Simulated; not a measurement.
# Mn2NbO3, Hartree-Fock: a self-consistent calculation at fixed positions

Program: an electronic-structure code (development build), plane waves with its own PAW datasets. The cell is a known structure type with other elements put in, at an estimated volume. It was generated, and needn't be a real material.

## Input

Lengths are in Å, energies in eV and positions fractional. Keys for the starting density, mixing and convergence are left out.

```yaml
crystal:
  lattice:
    - [2.680034, 4.641955, 0.0]
    - [-2.680034, 4.641955, 0.0]
    - [0.0, 0.0, 3.604271]
  atoms:
    - { symbol: Mn, position: [0.3333, 0.3334, 0.5], spin: 4.5 }
    - { symbol: Mn, position: [0.6666, 0.6667, 0.5], spin: 4.5 }
    - { symbol: Nb, position: [0.0, 0.0, 0.0], spin: 1.0 }
    - { symbol: O, position: [0.5, 0.5, 0.0] }
    - { symbol: O, position: [0.5, 0.0, 0.0] }
    - { symbol: O, position: [0.0, 0.5, 0.0] }
kpoints:
  mp_grid: { grid: [4, 4, 5], shift: [0, 0, 0] }
magnetization:
  spin_polarized: true
scf:
  occupations: { method: fermi_dirac }
hamiltonian:
  pseudopotentials: { kind: paw }
  xc: hf
basis:
  ecutwfc: 420
```

## Result

- Free energy: -13922.5882 eV per cell, -2320.4314 eV per atom (its zero depends on the PAW datasets)
- Energy extrapolated to zero smearing: -13922.5882 eV per cell
- Valence electrons: 61
- k-points at the start of the run: 21
- Spin: collinear
- Total spin moment of the cell: about 7.0 μB

Electrons near each atom are the smooth valence density's integral over a sphere (radii in Å: Mn 1.40, Nb 1.40, O 0.95). The spheres may overlap, only waves up to 11 Å⁻¹ are summed, and the values aren't ionic charges. The spin moments are the program's own, from other spheres that don't overlap.

| Atom | Electrons | Spin moment, μB |
|---|---|---|
| Mn 1 | 13.64 | 4.59 |
| Mn 2 | 13.64 | 4.59 |
| Nb 3 | 10.48 | -1.78 |
| O 4 | 5.70 | 0.06 |
| O 5 | 5.70 | 0.06 |
| O 6 | 5.70 | 0.06 |

Long-wave Fourier components of the smooth valence density, as its integral over the cell times exp(-iG·r), in electrons:

| h k l | d, Å | Re | Im |
|---|---|---|---|
| 0 1 0 | 4.642 | -8.72 | 0.00 |
| 1 0 0 | 4.642 | -8.72 | 0.00 |
| 1 1 0 | 4.642 | -8.71 | 0.00 |
| 0 0 1 | 3.604 | 0.68 | 0.00 |
| 0 1 1 | 2.847 | 11.6 | 0.00 |
| 0 1 -1 | 2.847 | 11.6 | 0.00 |
| 1 0 1 | 2.847 | 11.6 | 0.00 |
| 1 0 -1 | 2.847 | 11.6 | 0.00 |
| 1 1 1 | 2.847 | 11.6 | 0.00 |
| 1 1 -1 | 2.847 | 11.6 | 0.00 |
| 1 -1 0 | 2.680 | 21.1 | 0.01 |
| 1 2 0 | 2.680 | 21.1 | -0.01 |
| 2 1 0 | 2.680 | 21.1 | 0.01 |
| 0 2 0 | 2.321 | 7.29 | 0.01 |

This state isn't known to be the ground state.
